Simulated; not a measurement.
# Si8Ru4Pr4, BLYP: a self-consistent calculation at fixed positions

Program: an electronic-structure code (development build), plane waves with its own PAW datasets. The cell is a slab in vacuum. It was generated, and needn't be a real material.

## Input

Lengths are in Å, energies in eV and positions fractional. Keys for the starting density, mixing and convergence are left out.

```yaml
crystal:
  lattice:
    - [8.404909, 0.0, 0.0]
    - [0.004113, -4.100294, 0.0]
    - [0.0, 0.0, 24.68546756]
  atoms:
    - { symbol: Si, position: [0.007922, 0.157315, 0.45338065] }
    - { symbol: Si, position: [0.866024, 0.308308, 0.64013094] }
    - { symbol: Si, position: [0.835522, 0.706473, 0.44015947] }
    - { symbol: Si, position: [0.732699, 0.780703, 0.62672037] }
    - { symbol: Ru, position: [0.279076, 0.292958, 0.48872007] }
    - { symbol: Ru, position: [0.178866, 0.235057, 0.65566786] }
    - { symbol: Ru, position: [0.578871, 0.793067, 0.42878312] }
    - { symbol: Ru, position: [0.425403, 0.829597, 0.61548004] }
    - { symbol: Pr, position: [0.799499, 0.235265, 0.34433215] }
    - { symbol: Pr, position: [0.646204, 0.233771, 0.52873141] }
    - { symbol: Pr, position: [0.158406, 0.76427, 0.38753902] }
    - { symbol: Pr, position: [0.041676, 0.727972, 0.56024428] }
    - { symbol: Si, position: [0.432015, 0.290192, 0.40002416] }
    - { symbol: Si, position: [0.36333, 0.287393, 0.57965079] }
    - { symbol: Si, position: [0.469035, 0.778164, 0.3449468] }
    - { symbol: Si, position: [0.38612, 0.752907, 0.52625298] }
kpoints:
  mp_grid: { grid: [2, 5, 1], shift: [0.0, 0.5, 0.0] }
magnetization:
  spin_polarized: false
scf:
  occupations: { method: fermi_dirac }
  lower_state_search: "off"
hamiltonian:
  pseudopotentials: { kind: paw }
  xc: blyp
efield:
  axis: 3
  dipole_correction: true
  amplitude: 0.209
basis:
  ecutwfc: 420
```

## Result

- Free energy: -56500.0623 eV per cell, -3531.2539 eV per atom (its zero depends on the PAW datasets)
- Energy extrapolated to zero smearing: -56499.1269 eV per cell
- Valence electrons: 148
- k-points at the start of the run: 6
- Spin: not polarised

Electrons near each atom are the smooth valence density's integral over a sphere (radii in Å: Si 1.40, Ru 1.40, Pr 1.40). The spheres may overlap, only waves up to 11 Å⁻¹ are summed, and the values aren't ionic charges.

| Atom | Electrons |
|---|---|
| Si 1 | 3.54 |
| Si 2 | 3.33 |
| Si 3 | 3.70 |
| Si 4 | 3.38 |
| Ru 5 | 15.44 |
| Ru 6 | 14.83 |
| Ru 7 | 15.49 |
| Ru 8 | 15.44 |
| Pr 9 | 10.40 |
| Pr 10 | 10.50 |
| Pr 11 | 10.56 |
| Pr 12 | 10.41 |
| Si 13 | 3.59 |
| Si 14 | 4.40 |
| Si 15 | 3.53 |
| Si 16 | 4.08 |

Long-wave Fourier components of the smooth valence density, as the integral over the cell of the density times exp(-iG·r), in electrons:

| h k l | d, Å | Re | Im |
|---|---|---|---|
| 0 0 1 | 24.686 | -118 | 3.99 |
| 0 0 2 | 12.343 | 49.1 | -4.80 |
| 1 0 0 | 8.405 | -13.3 | -18.7 |
| 0 0 3 | 8.229 | 10.5 | 0.99 |
| 1 0 1 | 7.956 | 30.1 | 16.6 |
| 1 0 -1 | 7.956 | -2.97 | 13.8 |
| 1 0 2 | 6.947 | -31.4 | -8.28 |
| 1 0 -2 | 6.947 | 5.73 | -5.73 |
| 0 0 4 | 6.171 | -30.2 | 5.24 |
| 1 0 3 | 5.880 | 14.0 | 0.18 |
| 1 0 -3 | 5.880 | 2.92 | -1.81 |
| 1 0 4 | 4.974 | 9.31 | 0.04 |
| 1 0 -4 | 4.974 | -10.2 | 6.60 |
| 0 0 5 | 4.937 | 15.0 | -8.87 |

This state isn't known to be the ground state. Spin polarisation was switched off, and a magnetic state may lie much lower.
